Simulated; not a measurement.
# LaSi2Co2, a composed functional: a self-consistent calculation at fixed positions

Program: an electronic-structure code (development build), plane waves with its own PAW datasets. The cell matches entry 1521864 of the Crystallography Open Database, at 0.980 times its volume per atom.

## Input

Lengths are in Å, energies in eV and positions fractional. Keys for the starting density, mixing and convergence are left out.

```yaml
crystal:
  lattice:
    - [0.0, 3.990535, 0.0]
    - [3.990535, 0.0, 0.0]
    - [1.995268, 1.995268, -5.00555]
  atoms:
    - { symbol: La, position: [0.0, 0.0, 0.0] }
    - { symbol: Si, position: [0.38, 0.38, 0.24] }
    - { symbol: Si, position: [0.62, 0.62, 0.76] }
    - { symbol: Co, position: [0.75, 0.25, 0.5], spin: 3.0 }
    - { symbol: Co, position: [0.25, 0.75, 0.5], spin: 3.0 }
kpoints:
  mp_grid: { grid: [5, 5, 4], shift: [0, 0, 0] }
magnetization:
  spin_polarized: true
scf:
  occupations: { method: fermi_dirac }
hamiltonian:
  pseudopotentials: { kind: paw }
  xc:
    exchange: pbe
    correlation: pbe
    exx: { coeff: 0.269, omega: 0.124 }
basis:
  ecutwfc: 420
```

## Result

- Free energy: -17779.0013 eV per cell, -3555.8003 eV per atom (its zero depends on the PAW datasets)
- Energy extrapolated to zero smearing: -17778.9844 eV per cell
- Valence electrons: 53
- k-points at the start of the run: 33
- Spin: collinear
- Total spin moment of the cell: about 0.0 μB

Electrons near each atom are the smooth valence density's integral over a sphere (radii in Å: La 1.40, Si 1.40, Co 1.39). The spheres may overlap, only waves up to 11 Å⁻¹ are summed, and the values aren't ionic charges. The spin moments are the program's own, from other spheres that don't overlap.

| Atom | Electrons | Spin moment, μB |
|---|---|---|
| La 1 | 8.34 | 0.00 |
| Si 2 | 3.73 | 0.00 |
| Si 3 | 3.73 | 0.00 |
| Co 4 | 16.74 | 1.78 |
| Co 5 | 16.74 | -1.78 |

Long-wave Fourier components of the smooth valence density, as its integral over the cell times exp(-iG·r), in electrons:

| h k l | d, Å | Re | Im |
|---|---|---|---|
| 0 0 1 | 5.006 | -22.5 | 0.00 |
| 0 1 0 | 3.707 | 2.93 | 0.00 |
| 0 1 1 | 3.707 | 2.92 | 0.00 |
| 1 0 0 | 3.707 | 2.93 | 0.00 |
| 1 0 1 | 3.707 | 2.92 | 0.00 |
| 1 1 1 | 2.822 | -19.1 | 0.00 |
| 1 -1 0 | 2.822 | -19.1 | 0.00 |
| 1 0 -1 | 2.560 | 3.66 | 0.00 |
| 0 1 2 | 2.560 | 3.66 | 0.00 |
| 0 1 -1 | 2.560 | 3.66 | 0.00 |
| 1 0 2 | 2.560 | 3.66 | 0.00 |
| 0 0 2 | 2.503 | 24.2 | 0.00 |
| 1 1 0 | 2.458 | 25.0 | 0.00 |
| 1 1 2 | 2.458 | 25.0 | 0.00 |

This state isn't known to be the ground state.
